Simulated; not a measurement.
# YbS2Rb, r2SCAN: a self-consistent calculation at fixed positions

Program: an electronic-structure code (development build), plane waves with its own PAW datasets. The cell is strained, with displaced atoms. It was generated, and needn't be a real material.

## Input

Lengths are in Å, energies in eV and positions fractional. Keys for the starting density, mixing and convergence are left out.

```yaml
crystal:
  lattice:
    - [1.992093, 3.37734, 0.078667]
    - [-1.956217, 3.356627, 0.033187]
    - [0.074334, -2.122126, 7.76294]
  atoms:
    - { symbol: Yb, position: [0.515344, 0.498038, 0.467572] }
    - { symbol: S, position: [0.109249, 0.239219, 0.722221] }
    - { symbol: S, position: [0.756324, 0.853339, 0.331832] }
    - { symbol: Rb, position: [0.989962, 0.985693, 0.993078] }
kpoints:
  mp_grid: { grid: [5, 5, 3], shift: [0.5, 0.5, 0.0] }
magnetization:
  spin_polarized: false
scf:
  occupations: { method: cold, width: 0.2603 }
  lower_state_search: standard
hamiltonian:
  pseudopotentials: { kind: paw }
  xc: r2scan
basis:
  ecutwfc: 500
```

## Result

- Free energy: -18901.0226 eV per cell, -4725.2556 eV per atom (its zero depends on the PAW datasets)
- Energy extrapolated to zero smearing: -18901.0904 eV per cell
- Valence electrons: 45
- k-points at the start of the run: 38
- Spin: not polarised

Electrons near each atom are the smooth valence density's integral over a sphere (radii in Å: Yb 1.40, S 1.32, Rb 1.40). The spheres may overlap, only waves up to 11 Å⁻¹ are summed, and the values aren't ionic charges.

| Atom | Electrons |
|---|---|
| Yb 1 | 22.20 |
| S 2 | 5.28 |
| S 3 | 5.63 |
| Rb 4 | 7.52 |

Long-wave Fourier components of the smooth valence density, as the integral over the cell of the density times exp(-iG·r), in electrons:

| h k l | d, Å | Re | Im |
|---|---|---|---|
| 0 0 1 | 7.796 | -17.7 | -3.48 |
| 0 0 2 | 3.898 | 16.9 | 9.87 |
| 1 0 0 | 3.401 | -9.94 | 3.27 |
| 0 1 0 | 3.354 | -10.4 | -0.41 |
| 1 1 -1 | 3.316 | -14.7 | 4.54 |
| 1 1 0 | 3.262 | 17.5 | -1.27 |
| 0 1 -1 | 3.259 | 15.3 | -2.26 |
| 1 0 -1 | 3.252 | 15.9 | -8.41 |
| 1 0 1 | 2.999 | 24.1 | 3.04 |
| 0 1 1 | 2.929 | 23.3 | 2.16 |
| 1 1 -2 | 2.877 | 22.5 | -4.99 |
| 1 1 1 | 2.775 | -7.61 | -1.30 |
| 0 1 -2 | 2.749 | -9.16 | 6.03 |
| 1 0 -2 | 2.715 | -9.12 | 8.10 |

This state isn't known to be the ground state.
